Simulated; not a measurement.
# ThC2, r2SCAN: a self-consistent calculation at fixed positions

Program: an electronic-structure code (development build), plane waves with its own PAW datasets. The cell is a known structure type with other elements put in, at an estimated volume. It was generated, and needn't be a real material.

## Input

Lengths are in Å, energies in eV and positions fractional. Keys for the starting density, mixing and convergence are left out.

```yaml
crystal:
  lattice:
    - [0.0, 3.928251, 0.0]
    - [3.928251, 0.0, 0.0]
    - [1.964126, 1.964126, -3.281198]
  atoms:
    - { symbol: Th, position: [0.0, 0.0, 0.0] }
    - { symbol: C, position: [0.403, 0.403, 0.194] }
    - { symbol: C, position: [0.597, 0.597, 0.806] }
kpoints:
  mp_grid: { grid: [5, 5, 6], shift: [0.0, 0.0, 0.5] }
magnetization:
  spin_polarized: false
scf:
  occupations: { method: fermi_dirac }
  lower_state_search: "off"
hamiltonian:
  pseudopotentials: { kind: paw }
  xc: r2scan
basis:
  ecutwfc: 500
```

## Result

- Free energy: -13748.7314 eV per cell, -4582.9105 eV per atom (its zero depends on the PAW datasets)
- Energy extrapolated to zero smearing: -13748.7095 eV per cell
- Valence electrons: 20
- k-points at the start of the run: 45
- Spin: not polarised

Electrons near each atom are the smooth valence density's integral over a sphere (radii in Å: Th 1.40, C 1.06). The spheres may overlap, only waves up to 11 Å⁻¹ are summed, and the values aren't ionic charges.

| Atom | Electrons |
|---|---|
| Th 1 | 8.46 |
| C 2 | 4.30 |
| C 3 | 4.30 |

Long-wave Fourier components of the smooth valence density, as the integral over the cell of the density times exp(-iG·r), in electrons:

| h k l | d, Å | Re | Im |
|---|---|---|---|
| 0 1 0 | 3.370 | 0.36 | 0.00 |
| 0 1 1 | 3.370 | 0.36 | 0.00 |
| 1 0 0 | 3.370 | 0.36 | 0.00 |
| 1 0 1 | 3.370 | 0.36 | 0.00 |
| 0 0 1 | 3.281 | 5.97 | 0.00 |
| 1 -1 0 | 2.778 | 7.65 | 0.00 |
| 1 1 1 | 2.778 | 7.66 | 0.00 |
| 1 1 2 | 2.120 | 2.34 | 0.00 |
| 1 -1 1 | 2.120 | 2.34 | 0.00 |
| 1 -1 -1 | 2.120 | 2.34 | 0.00 |
| 1 1 0 | 2.120 | 2.33 | 0.00 |
| 0 2 1 | 1.964 | 3.30 | 0.00 |
| 2 0 1 | 1.964 | 3.30 | 0.00 |
| 0 1 2 | 1.911 | 1.32 | 0.00 |

This state isn't known to be the ground state.
